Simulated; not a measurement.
# Na4PbP2, r2SCAN: a self-consistent calculation at fixed positions

Program: an electronic-structure code (development build), plane waves with its own PAW datasets. The cell is a known structure type with other elements put in, at an estimated volume. It was generated, and needn't be a real material.

## Input

Lengths are in Å, energies in eV and positions fractional. Keys for the starting density, mixing and convergence are left out.

```yaml
crystal:
  lattice:
    - [5.134185, 0.0, 0.0]
    - [-2.567092, 4.446339, 0.0]
    - [0.0, -2.964223, 8.696056]
  atoms:
    - { symbol: Na, position: [0.2075, 0.415, 0.6225] }
    - { symbol: Na, position: [0.7925, 0.585, 0.3775] }
    - { symbol: Pb, position: [0.0, 0.0, 0.0] }
    - { symbol: P, position: [0.0933, 0.1866, 0.2799] }
    - { symbol: P, position: [0.9067, 0.8134, 0.7201] }
    - { symbol: Na, position: [0.4019, 0.8038, 0.2057] }
    - { symbol: Na, position: [0.5981, 0.1962, 0.7943] }
kpoints:
  mp_grid: { grid: [4, 4, 2], shift: [0.0, 0.5, 0.0] }
magnetization:
  spin_polarized: false
scf:
  occupations: { method: fermi_dirac }
  lower_state_search: "off"
hamiltonian:
  pseudopotentials: { kind: paw }
  xc: r2scan
basis:
  ecutwfc: 500
```

## Result

- Free energy: -19394.9257 eV per cell, -2770.7037 eV per atom (its zero depends on the PAW datasets)
- Energy extrapolated to zero smearing: -19394.8735 eV per cell
- Valence electrons: 60
- k-points at the start of the run: 12
- Spin: not polarised

Electrons near each atom are the smooth valence density's integral over a sphere (radii in Å: Na 1.40, Pb 1.40, P 1.39). The spheres may overlap, only waves up to 11 Å⁻¹ are summed, and the values aren't ionic charges.

| Atom | Electrons |
|---|---|
| Na 1 | 8.23 |
| Na 2 | 8.23 |
| Pb 3 | 12.17 |
| P 4 | 4.40 |
| P 5 | 4.40 |
| Na 6 | 8.23 |
| Na 7 | 8.23 |

Long-wave Fourier components of the smooth valence density, as its integral over the cell times exp(-iG·r), in electrons:

| h k l | d, Å | Re | Im |
|---|---|---|---|
| 0 0 1 | 8.696 | 3.57 | 0.00 |
| 1 -1 0 | 4.383 | 7.20 | 0.00 |
| 0 1 -1 | 4.383 | 7.18 | 0.00 |
| 1 0 0 | 4.383 | 7.20 | 0.00 |
| 0 0 2 | 4.348 | -8.26 | 0.00 |
| 1 -1 1 | 4.209 | 4.38 | 0.00 |
| 0 1 0 | 4.209 | 4.37 | 0.00 |
| 1 0 -1 | 4.209 | 4.38 | 0.00 |
| 0 1 -2 | 3.674 | 1.00 | 0.00 |
| 1 -1 -1 | 3.674 | 1.01 | 0.00 |
| 1 0 1 | 3.674 | 1.01 | 0.00 |
| 0 1 1 | 3.384 | 31.3 | 0.00 |
| 1 -1 2 | 3.384 | 31.2 | 0.00 |
| 1 0 -2 | 3.384 | 31.2 | 0.00 |

This state isn't known to be the ground state.
